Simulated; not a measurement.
# La2F2O2, r2SCAN: a self-consistent calculation at fixed positions

Program: an electronic-structure code (development build), plane waves with its own PAW datasets. The cell is disordered. It was generated, and needn't be a real material.

## Input

Lengths are in Å, energies in eV and positions fractional. Keys for the starting density, mixing and convergence are left out.

```yaml
crystal:
  lattice:
    - [5.089907, -0.385191, -0.439525]
    - [0.471469, 4.356356, 0.558613]
    - [-0.300915, -0.092733, 4.666817]
  atoms:
    - { symbol: La, position: [0.336815, 0.87043, 0.017802] }
    - { symbol: La, position: [0.992742, 0.418803, 0.486755] }
    - { symbol: F, position: [0.503138, 0.675059, 0.558734] }
    - { symbol: F, position: [0.819527, 0.971798, 0.937575] }
    - { symbol: O, position: [0.619768, 0.310266, 0.8117] }
    - { symbol: O, position: [0.502719, 0.07753, 0.525694] }
kpoints:
  mp_grid: { grid: [4, 4, 4], shift: [0.5, 0.5, 0.0] }
magnetization:
  spin_polarized: false
scf:
  occupations: { method: fermi_dirac }
  lower_state_search: "off"
hamiltonian:
  pseudopotentials: { kind: paw }
  xc: r2scan
basis:
  ecutwfc: 500
```

## Result

- Free energy: -15282.4891 eV per cell, -2547.0815 eV per atom (its zero depends on the PAW datasets)
- Energy extrapolated to zero smearing: -15282.4262 eV per cell
- Valence electrons: 48
- k-points at the start of the run: 32
- Spin: not polarised

Electrons near each atom are the smooth valence density's integral over a sphere (radii in Å: La 1.40, F 0.96, O 0.95). The spheres may overlap, only waves up to 11 Å⁻¹ are summed, and the values aren't ionic charges.

| Atom | Electrons |
|---|---|
| La 1 | 8.14 |
| La 2 | 8.10 |
| F 3 | 6.72 |
| F 4 | 6.70 |
| O 5 | 5.48 |
| O 6 | 5.49 |

Long-wave Fourier components of the smooth valence density, as its integral over the cell times exp(-iG·r), in electrons:

| h k l | d, Å | Re | Im |
|---|---|---|---|
| 1 0 0 | 5.064 | -9.64 | 3.87 |
| 0 0 1 | 4.601 | -3.17 | 9.25 |
| 0 1 0 | 4.392 | 4.88 | 0.79 |
| 1 0 -1 | 3.694 | 9.14 | 6.71 |
| 1 1 0 | 3.379 | 1.26 | -2.30 |
| 0 1 1 | 3.356 | 12.3 | 2.53 |
| 1 -1 0 | 3.260 | -8.27 | 4.25 |
| 1 0 1 | 3.175 | -1.23 | -3.18 |
| 0 1 -1 | 3.024 | 6.83 | 1.51 |
| 1 -1 -1 | 2.910 | 2.70 | -3.12 |
| 1 1 -1 | 2.751 | 10.4 | 1.93 |
| 1 1 1 | 2.697 | 5.09 | 10.5 |
| 2 0 0 | 2.532 | 7.39 | 2.51 |
| 1 -1 1 | 2.465 | 3.53 | -1.13 |

This state isn't known to be the ground state.
